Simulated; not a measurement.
# Sn2Al2Sr3, HSE06: a self-consistent calculation at fixed positions

Program: an electronic-structure code (development build), plane waves with its own PAW datasets. The cell is strained, with displaced atoms. It was generated, and needn't be a real material.

## Input

Lengths are in Å, energies in eV and positions fractional. Keys for the starting density, mixing and convergence are left out.

```yaml
crystal:
  lattice:
    - [-0.011156, 0.071599, 5.032526]
    - [4.614298, 0.030703, -0.010076]
    - [2.380786, 10.260547, -2.377964]
  atoms:
    - { symbol: Sn, position: [0.390885, 0.690404, 0.719936] }
    - { symbol: Sn, position: [0.608521, 0.422632, 0.263965] }
    - { symbol: Al, position: [0.455622, 0.086441, 0.864765] }
    - { symbol: Al, position: [0.555582, 0.957856, 0.135201] }
    - { symbol: Sr, position: [0.990714, 0.493369, 0.967821] }
    - { symbol: Sr, position: [0.181297, 0.77614, 0.364309] }
    - { symbol: Sr, position: [0.761204, 0.158846, 0.638212] }
kpoints:
  mp_grid: { grid: [3, 3, 1], shift: [0, 0, 0] }
magnetization:
  spin_polarized: false
scf:
  occupations: { method: fermi_dirac }
hamiltonian:
  pseudopotentials: { kind: paw }
  xc: hse06
basis:
  ecutwfc: 420
```

## Result

The hybrid ran on the mesh above. Its free energy and density were then corrected to a 4×4×2 mesh, by adding the change that a PBE run showed between the two meshes.

- Free energy: -23775.5078 eV per cell, -3396.5011 eV per atom (its zero depends on the PAW datasets)
- Valence electrons: 64
- k-points at the start of the run: 5
- Spin: not polarised

Electrons near each atom are the smooth valence density's integral over a sphere (radii in Å: Sn 1.40, Al 1.40, Sr 1.40). The spheres may overlap, only waves up to 11 Å⁻¹ are summed, and the values aren't ionic charges.

| Atom | Electrons |
|---|---|
| Sn 1 | 12.38 |
| Sn 2 | 12.36 |
| Al 3 | 1.99 |
| Al 4 | 1.98 |
| Sr 5 | 7.96 |
| Sr 6 | 7.98 |
| Sr 7 | 8.03 |

Long-wave Fourier components of the smooth valence density, as its integral over the cell times exp(-iG·r), in electrons:

| h k l | d, Å | Re | Im |
|---|---|---|---|
| 0 0 1 | 10.277 | -3.09 | 1.77 |
| 0 0 2 | 5.139 | -18.0 | 0.65 |
| 1 0 0 | 4.919 | -10.1 | 1.16 |
| 1 0 -1 | 4.855 | 0.47 | 1.16 |
| 0 1 1 | 4.515 | -10.9 | 3.47 |
| 0 1 0 | 4.489 | -12.7 | 5.30 |
| 1 0 1 | 4.111 | 9.10 | 0.47 |
| 1 0 -2 | 4.002 | 11.9 | -6.27 |
| 0 1 2 | 3.851 | 0.42 | -9.01 |
| 0 1 -1 | 3.804 | -0.65 | -8.01 |
| 0 0 3 | 3.426 | 19.5 | 3.96 |
| 1 -1 -1 | 3.408 | 20.6 | 6.07 |
| 1 1 0 | 3.393 | 19.7 | -2.56 |
| 1 1 1 | 3.250 | -12.4 | -4.10 |

This state isn't known to be the ground state.
